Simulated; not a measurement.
# C5N2OH6, a composed functional: a self-consistent calculation at fixed positions

Program: an electronic-structure code (development build), plane waves with its own PAW datasets. The system is an isolated atom, molecule or cluster in a periodic box.

## Input

Lengths are in Å, energies in eV and positions fractional. Keys for the starting density, mixing and convergence are left out.

```yaml
crystal:
  lattice:
    - [11.948253, 0.0, 0.0]
    - [0.0, 12.105206, 0.0]
    - [0.0, 0.0, 11.919072]
  atoms:
    - { symbol: C, position: [0.620256666, 0.607482282, 0.386824051] }
    - { symbol: C, position: [0.504444458, 0.615994309, 0.378955821] }
    - { symbol: "N", position: [0.439274833, 0.541131212, 0.431366334] }
    - { symbol: C, position: [0.485491699, 0.457825074, 0.494900326] }
    - { symbol: C, position: [0.603366394, 0.45166535, 0.502006953] }
    - { symbol: "N", position: [0.667704419, 0.526629507, 0.448932999] }
    - { symbol: C, position: [0.413533796, 0.376342202, 0.555840273] }
    - { symbol: O, position: [0.326720591, 0.43144287, 0.614790381] }
    - { symbol: H, position: [0.673279409, 0.665700595, 0.345333412] }
    - { symbol: H, position: [0.467695993, 0.677515584, 0.327520491] }
    - { symbol: H, position: [0.639888783, 0.387963937, 0.552528683] }
    - { symbol: H, position: [0.374790062, 0.322484416, 0.49646323] }
    - { symbol: H, position: [0.462413949, 0.328650139, 0.613822346] }
    - { symbol: H, position: [0.367018034, 0.475222976, 0.672479509] }
kpoints:
  mp_grid: { grid: [1, 1, 1], shift: [0.0, 0.0, 0.0] }
magnetization:
  spin_polarized: false
scf:
  occupations: { method: fixed }
  lower_state_search: "off"
hamiltonian:
  pseudopotentials: { kind: paw }
  xc: { exchange: r2scan, correlation: pbe }
basis:
  ecutwfc: 500
```

## Result

- Free energy: -2691.3928 eV per cell, -192.2423 eV per atom (its zero depends on the PAW datasets)
- Valence electrons: 42
- k-points at the start of the run: 1
- Spin: not polarised

Electrons near each atom are the smooth valence density's integral over a sphere (radii in Å: C 1.06, N 1.02, O 0.95, H 0.66). The spheres may overlap, only waves up to 11 Å⁻¹ are summed, and the values aren't ionic charges.

| Atom | Electrons |
|---|---|
| C 1 | 4.84 |
| C 2 | 4.86 |
| N 3 | 5.41 |
| C 4 | 4.80 |
| C 5 | 4.82 |
| N 6 | 5.45 |
| C 7 | 4.90 |
| O 8 | 5.98 |
| H 9 | 0.91 |
| H 10 | 0.92 |
| H 11 | 0.91 |
| H 12 | 0.92 |
| H 13 | 0.92 |
| H 14 | 1.00 |

Long-wave Fourier components of the smooth valence density, as its integral over the cell times exp(-iG·r), in electrons:

| h k l | d, Å | Re | Im |
|---|---|---|---|
| 0 1 0 | 12.105 | -34.5 | -1.08 |
| 1 0 0 | 11.948 | -30.6 | -0.38 |
| 0 0 1 | 11.919 | -34.7 | -3.51 |
| 1 1 0 | 8.504 | 19.1 | 0.20 |
| 1 -1 0 | 8.504 | 30.6 | -0.15 |
| 0 1 1 | 8.493 | 37.5 | 4.55 |
| 0 1 -1 | 8.493 | 20.3 | -0.33 |
| 1 0 1 | 8.438 | 32.7 | 3.63 |
| 1 0 -1 | 8.438 | 18.0 | -4.44 |
| 1 1 1 | 6.922 | -29.0 | -3.98 |
| 1 1 -1 | 6.922 | -4.23 | 3.11 |
| 1 -1 1 | 6.922 | -24.9 | -0.52 |
| 1 -1 -1 | 6.922 | -25.6 | 4.60 |
| 0 2 0 | 6.053 | 18.1 | 1.95 |

This state isn't known to be the ground state.
